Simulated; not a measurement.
# Si2Sc, r2SCAN: a self-consistent calculation at fixed positions

Program: an electronic-structure code (development build), plane waves with its own PAW datasets. The cell is a known structure type with other elements put in, then strained and with its atoms displaced. It was generated, and needn't be a real material.

## Input

Lengths are in Å, energies in eV and positions fractional. Keys for the starting density, mixing and convergence are left out.

```yaml
crystal:
  lattice:
    - [1.777338, 3.230025, 0.074627]
    - [-1.750863, 3.21474, 0.016748]
    - [0.072692, 0.066257, 4.586958]
  atoms:
    - { symbol: Si, position: [0.290683, 0.313961, 0.497123] }
    - { symbol: Si, position: [0.688301, 0.644237, 0.537171] }
    - { symbol: Sc, position: [0.033685, 0.970736, 0.008777] }
kpoints:
  mp_grid: { grid: [6, 6, 4], shift: [0.5, 0.5, 0.0] }
magnetization:
  spin_polarized: false
scf:
  occupations: { method: gaussian, width: 0.0119 }
  lower_state_search: "off"
hamiltonian:
  pseudopotentials: { kind: paw }
  xc: r2scan
basis:
  ecutwfc: 500
```

## Result

- Free energy: -3417.2937 eV per cell, -1139.0979 eV per atom (its zero depends on the PAW datasets)
- Energy extrapolated to zero smearing: -3417.2937 eV per cell
- Valence electrons: 19
- k-points at the start of the run: 72
- Spin: not polarised

Electrons near each atom are the smooth valence density's integral over a sphere (radii in Å: Si 1.40, Sc 1.40). The spheres may overlap, only waves up to 11 Å⁻¹ are summed, and the values aren't ionic charges.

| Atom | Electrons |
|---|---|
| Si 1 | 4.25 |
| Si 2 | 4.25 |
| Sc 3 | 9.40 |

Long-wave Fourier components of the smooth valence density, as its integral over the cell times exp(-iG·r), in electrons:

| h k l | d, Å | Re | Im |
|---|---|---|---|
| 0 0 1 | 4.584 | 3.63 | 0.06 |
| 1 1 0 | 3.221 | 4.83 | -0.58 |
| 1 0 0 | 3.104 | 5.54 | -1.43 |
| 0 1 0 | 3.083 | 5.03 | 1.00 |
| 1 1 1 | 2.671 | 6.87 | -0.36 |
| 1 0 1 | 2.622 | 5.54 | -1.47 |
| 1 1 -1 | 2.601 | 6.30 | 0.39 |
| 0 1 -1 | 2.576 | 6.09 | 1.48 |
| 0 1 1 | 2.542 | 5.80 | 0.70 |
| 1 0 -1 | 2.521 | 5.66 | -0.76 |
| 0 0 2 | 2.292 | 5.48 | -0.68 |
| 1 1 2 | 1.893 | 3.77 | -0.51 |
| 1 0 2 | 1.882 | 3.61 | -1.18 |
| 0 1 -2 | 1.852 | 3.62 | 1.11 |

This state isn't known to be the ground state.
